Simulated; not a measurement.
# Sn10S4, PBE: a self-consistent calculation at fixed positions

Program: an electronic-structure code (development build), plane waves with its own PAW datasets. The cell is a known structure type with other elements put in, at an estimated volume. It was generated, and needn't be a real material.

## Input

Lengths are in Å, energies in eV and positions fractional. Keys for the starting density, mixing and convergence are left out.

```yaml
crystal:
  lattice:
    - [10.258764, 0.0, 0.0]
    - [0.0, 10.258764, 0.0]
    - [0.0, 0.0, 3.137498]
  atoms:
    - { symbol: Sn, position: [0.5, 0.0, 0.0] }
    - { symbol: Sn, position: [0.0, 0.5, 0.0] }
    - { symbol: Sn, position: [0.2046, 0.0635, 0.0] }
    - { symbol: Sn, position: [0.9365, 0.2046, 0.0] }
    - { symbol: Sn, position: [0.7954, 0.9365, 0.0] }
    - { symbol: Sn, position: [0.0635, 0.7954, 0.0] }
    - { symbol: Sn, position: [0.7046, 0.4365, 0.0] }
    - { symbol: Sn, position: [0.4365, 0.2954, 0.0] }
    - { symbol: Sn, position: [0.2954, 0.5635, 0.0] }
    - { symbol: Sn, position: [0.5635, 0.7046, 0.0] }
    - { symbol: S, position: [0.6782, 0.1782, 0.5] }
    - { symbol: S, position: [0.8218, 0.6782, 0.5] }
    - { symbol: S, position: [0.3218, 0.8218, 0.5] }
    - { symbol: S, position: [0.1782, 0.3218, 0.5] }
kpoints:
  mp_grid: { grid: [2, 2, 6], shift: [0.5, 0.5, 0.0] }
magnetization:
  spin_polarized: false
scf:
  occupations: { method: fermi_dirac }
  lower_state_search: "off"
hamiltonian:
  pseudopotentials: { kind: paw }
  xc: pbe
basis:
  ecutwfc: 420
```

## Result

- Free energy: -63848.0380 eV per cell, -4560.5741 eV per atom (its zero depends on the PAW datasets)
- Energy extrapolated to zero smearing: -63847.8795 eV per cell
- Valence electrons: 164
- k-points at the start of the run: 4
- Spin: not polarised

Electrons near each atom are the smooth valence density's integral over a sphere (radii in Å: Sn 1.40, S 1.32). The spheres may overlap, only waves up to 11 Å⁻¹ are summed, and the values aren't ionic charges.

| Atom | Electrons |
|---|---|
| Sn 1 | 12.16 |
| Sn 2 | 12.16 |
| Sn 3 | 12.13 |
| Sn 4 | 12.13 |
| Sn 5 | 12.13 |
| Sn 6 | 12.13 |
| Sn 7 | 12.13 |
| Sn 8 | 12.13 |
| Sn 9 | 12.13 |
| Sn 10 | 12.13 |
| S 11 | 5.17 |
| S 12 | 5.17 |
| S 13 | 5.17 |
| S 14 | 5.17 |

Long-wave Fourier components of the smooth valence density, as its integral over the cell times exp(-iG·r), in electrons:

| h k l | d, Å | Re | Im |
|---|---|---|---|
| 1 1 0 | 7.254 | -3.04 | 0.00 |
| 1 -1 0 | 7.254 | -3.04 | 0.00 |
| 0 2 0 | 5.129 | 4.74 | 0.00 |
| 2 0 0 | 5.129 | 4.74 | 0.00 |
| 1 2 0 | 4.588 | -8.44 | 0.00 |
| 1 -2 0 | 4.588 | 8.44 | 0.00 |
| 2 1 0 | 4.588 | 8.44 | 0.00 |
| 2 -1 0 | 4.588 | -8.44 | 0.00 |
| 2 2 0 | 3.627 | -20.0 | 0.00 |
| 2 -2 0 | 3.627 | -20.0 | 0.00 |
| 1 3 0 | 3.244 | -32.6 | 0.00 |
| 1 -3 0 | 3.244 | -32.6 | 0.00 |
| 3 1 0 | 3.244 | -32.6 | 0.00 |
| 3 -1 0 | 3.244 | -32.6 | 0.00 |

This state isn't known to be the ground state.
